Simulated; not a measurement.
# Y2Al4, a composed functional: a self-consistent calculation at fixed positions

Program: an electronic-structure code (development build), plane waves with its own PAW datasets. The cell is a known structure type with other elements put in, then strained and with its atoms displaced. It was generated, and needn't be a real material.

## Input

Lengths are in Å, energies in eV and positions fractional. Keys for the starting density, mixing and convergence are left out.

```yaml
crystal:
  lattice:
    - [0.003667, 4.01014, 4.051]
    - [4.073633, -0.015563, 4.070231]
    - [4.075032, 4.030771, -0.016963]
  atoms:
    - { symbol: "Y", position: [0.103791, 0.141184, 0.120077] }
    - { symbol: "Y", position: [0.871409, 0.883215, 0.874763] }
    - { symbol: Al, position: [0.496315, 0.485468, 0.507228] }
    - { symbol: Al, position: [0.003055, 0.507636, 0.490397] }
    - { symbol: Al, position: [0.507069, 0.494492, 0.990939] }
    - { symbol: Al, position: [0.507952, 0.992486, 0.514567] }
kpoints:
  mp_grid: { grid: [4, 4, 4], shift: [0.0, 0.0, 0.5] }
magnetization:
  spin_polarized: false
scf:
  occupations: { method: fermi_dirac, width: 0.014 }
  lower_state_search: "off"
hamiltonian:
  pseudopotentials: { kind: paw }
  xc: { exchange: { slater: 0.35, rpbe: 0.65 }, correlation: pbe }
basis:
  ecutwfc: 420
```

## Result

- Free energy: -9711.2084 eV per cell, -1618.5347 eV per atom (its zero depends on the PAW datasets)
- Energy extrapolated to zero smearing: -9711.2062 eV per cell
- Valence electrons: 34
- k-points at the start of the run: 32
- Spin: not polarised

Electrons near each atom are the smooth valence density's integral over a sphere (radii in Å: Y 1.40, Al 1.40). The spheres may overlap, only waves up to 11 Å⁻¹ are summed, and the values aren't ionic charges.

| Atom | Electrons |
|---|---|
| Y 1 | 8.84 |
| Y 2 | 8.84 |
| Al 3 | 2.00 |
| Al 4 | 2.00 |
| Al 5 | 2.00 |
| Al 6 | 2.00 |

Long-wave Fourier components of the smooth valence density, as its integral over the cell times exp(-iG·r), in electrons:

| h k l | d, Å | Re | Im |
|---|---|---|---|
| 0 0 1 | 4.699 | 8.01 | 0.40 |
| 0 1 0 | 4.697 | 7.53 | -0.89 |
| 1 1 1 | 4.673 | -7.31 | -0.39 |
| 1 0 0 | 4.667 | 8.39 | 1.00 |
| 0 1 1 | 4.072 | -0.14 | 0.02 |
| 1 1 0 | 4.069 | 0.42 | 0.23 |
| 1 0 1 | 4.028 | 0.99 | -0.19 |
| 1 2 1 | 2.879 | -9.82 | 0.63 |
| 1 0 -1 | 2.878 | 9.80 | 0.74 |
| 0 1 -1 | 2.876 | 9.75 | -0.96 |
| 1 1 2 | 2.866 | -9.73 | -0.22 |
| 1 -1 0 | 2.862 | 9.61 | 1.48 |
| 2 1 1 | 2.850 | -9.61 | -0.84 |
| 1 2 0 | 2.458 | -5.81 | 0.39 |

This state isn't known to be the ground state.
